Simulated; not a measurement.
# Zn4Nd2, PBE: a self-consistent calculation at fixed positions

Program: an electronic-structure code (development build), plane waves with its own PAW datasets. The cell is strained, with displaced atoms. It was generated, and needn't be a real material.

## Input

Lengths are in Å, energies in eV and positions fractional. Keys for the starting density, mixing and convergence are left out.

```yaml
crystal:
  lattice:
    - [-2.463362, 3.759443, 3.757273]
    - [4.667808, -0.113352, -0.046395]
    - [2.280696, 3.719423, -3.829178]
  atoms:
    - { symbol: Zn, position: [0.210178, 0.137865, 0.895641] }
    - { symbol: Zn, position: [0.612982, 0.155002, 0.302299] }
    - { symbol: Zn, position: [0.809331, 0.866618, 0.157412] }
    - { symbol: Zn, position: [0.425078, 0.879349, 0.727336] }
    - { symbol: Nd, position: [0.791659, 0.573415, 0.679395] }
    - { symbol: Nd, position: [0.167217, 0.465511, 0.314842] }
kpoints:
  mp_grid: { grid: [4, 5, 4], shift: [0.5, 0.0, 0.5] }
magnetization:
  spin_polarized: false
scf:
  occupations: { method: fermi_dirac }
  lower_state_search: "off"
hamiltonian:
  pseudopotentials: { kind: paw }
  xc: pbe
basis:
  ecutwfc: 420
```

## Result

- Free energy: -27936.3126 eV per cell, -4656.0521 eV per atom (its zero depends on the PAW datasets)
- Energy extrapolated to zero smearing: -27935.6936 eV per cell
- Valence electrons: 76
- k-points at the start of the run: 40
- Spin: not polarised

Electrons near each atom are the smooth valence density's integral over a sphere (radii in Å: Zn 1.40, Nd 1.40). The spheres may overlap, only waves up to 11 Å⁻¹ are summed, and the values aren't ionic charges.

| Atom | Electrons |
|---|---|
| Zn 1 | 11.26 |
| Zn 2 | 11.34 |
| Zn 3 | 11.35 |
| Zn 4 | 11.28 |
| Nd 5 | 11.53 |
| Nd 6 | 11.53 |

Long-wave Fourier components of the smooth valence density, as its integral over the cell times exp(-iG·r), in electrons:

| h k l | d, Å | Re | Im |
|---|---|---|---|
| 0 0 1 | 5.360 | 0.48 | -2.11 |
| 1 0 0 | 5.254 | -2.96 | 2.76 |
| 1 -1 0 | 4.046 | -1.75 | -0.87 |
| 1 -1 -1 | 4.003 | 0.73 | -2.08 |
| 0 1 0 | 3.929 | 8.90 | 0.47 |
| 0 1 1 | 3.871 | 3.58 | -0.19 |
| 1 0 -1 | 3.769 | -4.40 | 0.48 |
| 1 0 1 | 3.736 | 13.8 | -9.30 |
| 1 -1 1 | 2.780 | 24.3 | -0.16 |
| 2 -1 0 | 2.775 | 23.5 | 2.09 |
| 2 -1 -1 | 2.768 | -19.8 | -3.97 |
| 0 1 -1 | 2.748 | 15.7 | -1.52 |
| 1 -1 -2 | 2.739 | 13.3 | 1.85 |
| 0 1 2 | 2.689 | 16.6 | -3.53 |

This state isn't known to be the ground state.
